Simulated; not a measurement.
# B2Co2NdZnAgF3, a composed functional: a self-consistent calculation at fixed positions

Program: an electronic-structure code (development build), plane waves with its own PAW datasets. The cell is a stack of two films. It was generated, and needn't be a real material.

## Input

Lengths are in Å, energies in eV and positions fractional. Keys for the starting density, mixing and convergence are left out.

```yaml
crystal:
  lattice:
    - [4.757449, -0.14719, -0.03526]
    - [0.71821, -3.739667, 0.066685]
    - [-0.057786, -0.15044, 7.875568]
  atoms:
    - { symbol: B, position: [0.781172, 0.684121, 0.428147] }
    - { symbol: B, position: [0.079224, 0.034265, 0.062681] }
    - { symbol: Co, position: [0.868223, 0.621251, 0.123668] }
    - { symbol: Co, position: [0.996321, 0.085005, 0.387391] }
    - { symbol: Nd, position: [0.43874, 0.354441, 0.258721] }
    - { symbol: Zn, position: [0.18788, 0.792601, 0.882092] }
    - { symbol: Ag, position: [0.704149, 0.236035, 0.641124] }
    - { symbol: F, position: [0.240899, 0.726558, 0.635772] }
    - { symbol: F, position: [0.198447, 0.29142, 0.858578] }
    - { symbol: F, position: [0.701037, 0.73844, 0.825378] }
kpoints:
  mp_grid: { grid: [4, 5, 3], shift: [0.5, 0.0, 0.5] }
magnetization:
  spin_polarized: false
scf:
  occupations: { method: fermi_dirac }
  lower_state_search: "off"
hamiltonian:
  pseudopotentials: { kind: paw }
  xc: { exchange: b88, correlation: pbe }
basis:
  ecutwfc: 420
```

## Result

- Free energy: -31297.5366 eV per cell, -3129.7537 eV per atom (its zero depends on the PAW datasets)
- Energy extrapolated to zero smearing: -31297.2403 eV per cell
- Valence electrons: 106
- k-points at the start of the run: 30
- Spin: not polarised

Electrons near each atom are the smooth valence density's integral over a sphere (radii in Å: B 1.15, Co 1.39, Nd 1.40, Zn 1.40, Ag 1.40, F 0.96). The spheres may overlap, only waves up to 11 Å⁻¹ are summed, and the values aren't ionic charges.

| Atom | Electrons |
|---|---|
| B 1 | 2.49 |
| B 2 | 2.85 |
| Co 3 | 16.61 |
| Co 4 | 16.66 |
| Nd 5 | 11.63 |
| Zn 6 | 12.15 |
| Ag 7 | 17.97 |
| F 8 | 6.66 |
| F 9 | 6.74 |
| F 10 | 6.64 |

Long-wave Fourier components of the smooth valence density, as its integral over the cell times exp(-iG·r), in electrons:

| h k l | d, Å | Re | Im |
|---|---|---|---|
| 0 0 1 | 7.870 | -1.46 | 1.44 |
| 1 0 0 | 4.644 | 17.9 | 8.28 |
| 1 0 -1 | 4.039 | -0.24 | 1.61 |
| 1 0 1 | 3.961 | 6.84 | -17.1 |
| 0 0 2 | 3.935 | -11.5 | 0.60 |
| 0 1 0 | 3.714 | -1.20 | -1.94 |
| 0 1 1 | 3.410 | -16.7 | 24.8 |
| 0 1 -1 | 3.309 | -9.02 | 16.8 |
| 1 1 0 | 3.271 | 15.8 | 2.99 |
| 1 1 1 | 3.041 | -27.8 | 9.22 |
| 1 0 -2 | 3.036 | -12.0 | -10.7 |
| 1 1 -1 | 3.001 | -24.0 | -10.8 |
| 1 0 2 | 2.970 | 32.9 | 7.81 |
| 0 1 2 | 2.755 | 6.69 | 22.3 |

This state isn't known to be the ground state.
